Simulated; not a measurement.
# K2Sb2O6, a composed functional: a self-consistent calculation at fixed positions

Program: an electronic-structure code (development build), plane waves with its own PAW datasets. The cell matches entry 1010566 of the Crystallography Open Database, at 1.027 times its volume per atom.

## Input

Lengths are in Å, energies in eV and positions fractional. Keys for the starting density, mixing and convergence are left out.

```yaml
crystal:
  lattice:
    - [2.127592, -4.972421, 0.0]
    - [2.127592, -2.031034, -4.538713]
    - [4.74677, 4.972421, 0.0]
  atoms:
    - { symbol: K, position: [0.712, 0.644, 0.068] }
    - { symbol: K, position: [0.288, 0.356, 0.932] }
    - { symbol: Sb, position: [0.322, 0.839, 0.483] }
    - { symbol: Sb, position: [0.678, 0.161, 0.517] }
    - { symbol: O, position: [0.75, 0.77, 0.66] }
    - { symbol: O, position: [0.14, 0.09, 0.66] }
    - { symbol: O, position: [0.43, 0.48, 0.66] }
    - { symbol: O, position: [0.25, 0.23, 0.34] }
    - { symbol: O, position: [0.86, 0.91, 0.34] }
    - { symbol: O, position: [0.57, 0.52, 0.34] }
kpoints:
  mp_grid: { grid: [3, 2, 2], shift: [0, 0, 0] }
magnetization:
  spin_polarized: false
scf:
  occupations: { method: fermi_dirac, width: 0.0239 }
hamiltonian:
  pseudopotentials: { kind: paw }
  xc:
    exchange: pbe
    correlation: pbe
    exx: { coeff: 0.266, omega: 0.148 }
basis:
  ecutwfc: 420
```

## Result

The hybrid ran on the mesh above. Its free energy and density were then corrected to a 4×4×3 mesh, by adding the change that a PBE run showed between the two meshes.

- Free energy: -19457.2690 eV per cell, -1945.7269 eV per atom (its zero depends on the PAW datasets)
- Valence electrons: 84
- k-points at the start of the run: 8
- Spin: not polarised

Electrons near each atom are the smooth valence density's integral over a sphere (radii in Å: K 1.40, Sb 1.40, O 0.95). The spheres may overlap, only waves up to 11 Å⁻¹ are summed, and the values aren't ionic charges.

| Atom | Electrons |
|---|---|
| K 1 | 7.92 |
| K 2 | 7.92 |
| Sb 3 | 13.65 |
| Sb 4 | 13.65 |
| O 5 | 5.74 |
| O 6 | 5.74 |
| O 7 | 5.74 |
| O 8 | 5.74 |
| O 9 | 5.74 |
| O 10 | 5.74 |

Long-wave Fourier components of the smooth valence density, as its integral over the cell times exp(-iG·r), in electrons:

| h k l | d, Å | Re | Im |
|---|---|---|---|
| 0 0 1 | 6.124 | -29.9 | 0.00 |
| 0 1 0 | 4.539 | 3.18 | 0.00 |
| 1 1 0 | 4.539 | 3.18 | 0.00 |
| 1 0 -1 | 4.539 | 3.18 | 0.00 |
| 0 1 1 | 4.173 | -15.3 | 0.00 |
| 1 0 0 | 4.173 | -15.3 | 0.00 |
| 1 1 -1 | 4.173 | -15.3 | 0.00 |
| 0 1 -1 | 3.280 | -18.3 | 0.00 |
| 1 0 -2 | 3.280 | -18.3 | 0.00 |
| 1 1 1 | 3.280 | -18.3 | 0.00 |
| 0 0 2 | 3.062 | 12.2 | 0.00 |
| 0 1 2 | 2.891 | 10.2 | 0.00 |
| 1 0 1 | 2.891 | 10.2 | 0.00 |
| 1 1 -2 | 2.891 | 10.2 | 0.00 |

This state isn't known to be the ground state.
